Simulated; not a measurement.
# TaS2, PBE0: a self-consistent calculation at fixed positions

Program: an electronic-structure code (development build), plane waves with its own PAW datasets. The cell is a known structure type with other elements put in, then strained and with its atoms displaced. It was generated, and needn't be a real material.

## Input

Lengths are in Å, energies in eV and positions fractional. Keys for the starting density, mixing and convergence are left out.

```yaml
crystal:
  lattice:
    - [3.438853, -0.049052, -0.011307]
    - [-1.761907, 2.974638, 0.002949]
    - [-0.019199, -0.005303, 6.089]
  atoms:
    - { symbol: Ta, position: [0.014873, 0.022409, 0.005763] }
    - { symbol: S, position: [0.338024, 0.645127, 0.251169] }
    - { symbol: S, position: [0.674168, 0.336693, 0.741269] }
kpoints:
  mp_grid: { grid: [4, 4, 2], shift: [0, 0, 0] }
magnetization:
  spin_polarized: false
scf:
  occupations: { method: fermi_dirac, width: 0.0916 }
hamiltonian:
  pseudopotentials: { kind: paw }
  xc: pbe0
basis:
  ecutwfc: 420
```

## Result

The hybrid ran on the mesh above. Its free energy and density were then corrected to a 6×6×3 mesh, by adding the change that a PBE run showed between the two meshes.

- Free energy: -11738.9544 eV per cell, -3912.9848 eV per atom (its zero depends on the PAW datasets)
- Valence electrons: 25
- k-points at the start of the run: 20
- Spin: not polarised

Electrons near each atom are the smooth valence density's integral over a sphere (radii in Å: Ta 1.40, S 1.32). The spheres may overlap, only waves up to 11 Å⁻¹ are summed, and the values aren't ionic charges.

| Atom | Electrons |
|---|---|
| Ta 1 | 11.12 |
| S 2 | 5.49 |
| S 3 | 5.38 |

Long-wave Fourier components of the smooth valence density, as its integral over the cell times exp(-iG·r), in electrons:

| h k l | d, Å | Re | Im |
|---|---|---|---|
| 0 0 1 | 6.089 | 10.3 | -0.38 |
| 0 0 2 | 3.044 | 1.14 | -0.73 |
| 1 -1 0 | 3.008 | 4.18 | 0.55 |
| 0 1 0 | 2.949 | 3.39 | -1.07 |
| 1 0 0 | 2.934 | 3.79 | -0.51 |
| 1 -1 -1 | 2.702 | 1.82 | 0.95 |
| 1 -1 1 | 2.692 | 9.47 | -0.20 |
| 0 1 -1 | 2.656 | 2.12 | -0.72 |
| 0 1 1 | 2.652 | 8.78 | -0.70 |
| 1 0 -1 | 2.650 | 9.05 | -0.54 |
| 1 0 1 | 2.636 | 1.93 | -0.66 |
| 1 -1 -2 | 2.145 | 4.78 | 0.33 |
| 1 -1 2 | 2.135 | 4.82 | -0.19 |
| 0 1 -2 | 2.120 | 5.00 | -0.28 |

This state isn't known to be the ground state.
